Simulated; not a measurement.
# Y2Ge2Ti2, ωPBEh: a self-consistent calculation at fixed positions

Program: an electronic-structure code (development build), plane waves with its own PAW datasets. The cell is strained, with displaced atoms. It was generated, and needn't be a real material.

## Input

Lengths are in Å, energies in eV and positions fractional. Keys for the starting density, mixing and convergence are left out.

```yaml
crystal:
  lattice:
    - [4.029345, -0.018368, -0.00019]
    - [-0.018368, 4.038588, -0.021323]
    - [-0.000359, -0.040182, 7.57034]
  atoms:
    - { symbol: "Y", position: [0.245388, 0.262629, 0.661988] }
    - { symbol: "Y", position: [0.78357, 0.77259, 0.349622] }
    - { symbol: Ge, position: [0.2552, 0.245961, 0.242932] }
    - { symbol: Ge, position: [0.765251, 0.729482, 0.734494] }
    - { symbol: Ti, position: [0.736557, 0.256284, 0.031567] }
    - { symbol: Ti, position: [0.327912, 0.680125, 0.973818] }
kpoints:
  mp_grid: { grid: [3, 3, 2], shift: [0, 0, 0] }
magnetization:
  spin_polarized: false
scf:
  occupations: { method: fermi_dirac }
hamiltonian:
  pseudopotentials: { kind: paw }
  xc: wpbeh
basis:
  ecutwfc: 420
```

## Result

The hybrid ran on the mesh above. Its free energy and density were then corrected to a 5×5×3 mesh, by adding the change that a PBE run showed between the two meshes.

- Free energy: -21294.4555 eV per cell, -3549.0759 eV per atom (its zero depends on the PAW datasets)
- Valence electrons: 74
- k-points at the start of the run: 10
- Spin: not polarised

Electrons near each atom are the smooth valence density's integral over a sphere (radii in Å: Y 1.40, Ge 1.40, Ti 1.40). The spheres may overlap, only waves up to 11 Å⁻¹ are summed, and the values aren't ionic charges.

| Atom | Electrons |
|---|---|
| Y 1 | 8.94 |
| Y 2 | 8.89 |
| Ge 3 | 13.22 |
| Ge 4 | 13.20 |
| Ti 5 | 10.98 |
| Ti 6 | 10.98 |

Long-wave Fourier components of the smooth valence density, as its integral over the cell times exp(-iG·r), in electrons:

| h k l | d, Å | Re | Im |
|---|---|---|---|
| 0 0 1 | 7.570 | 10.2 | -0.02 |
| 0 1 0 | 4.038 | -4.94 | -1.00 |
| 1 0 0 | 4.029 | -2.61 | 0.84 |
| 0 0 2 | 3.785 | -10.8 | -3.33 |
| 0 1 -1 | 3.579 | 9.70 | 0.73 |
| 1 0 -1 | 3.557 | 2.52 | -0.88 |
| 1 0 1 | 3.557 | -13.6 | -0.99 |
| 0 1 1 | 3.547 | -17.6 | -5.87 |
| 1 -1 0 | 2.865 | 17.6 | 2.17 |
| 1 1 0 | 2.839 | -14.5 | 1.63 |
| 0 1 -2 | 2.776 | 10.1 | 0.01 |
| 1 0 -2 | 2.759 | -1.52 | 1.59 |
| 1 0 2 | 2.759 | -7.45 | 1.25 |
| 0 1 2 | 2.747 | -14.2 | 0.78 |

This state isn't known to be the ground state.
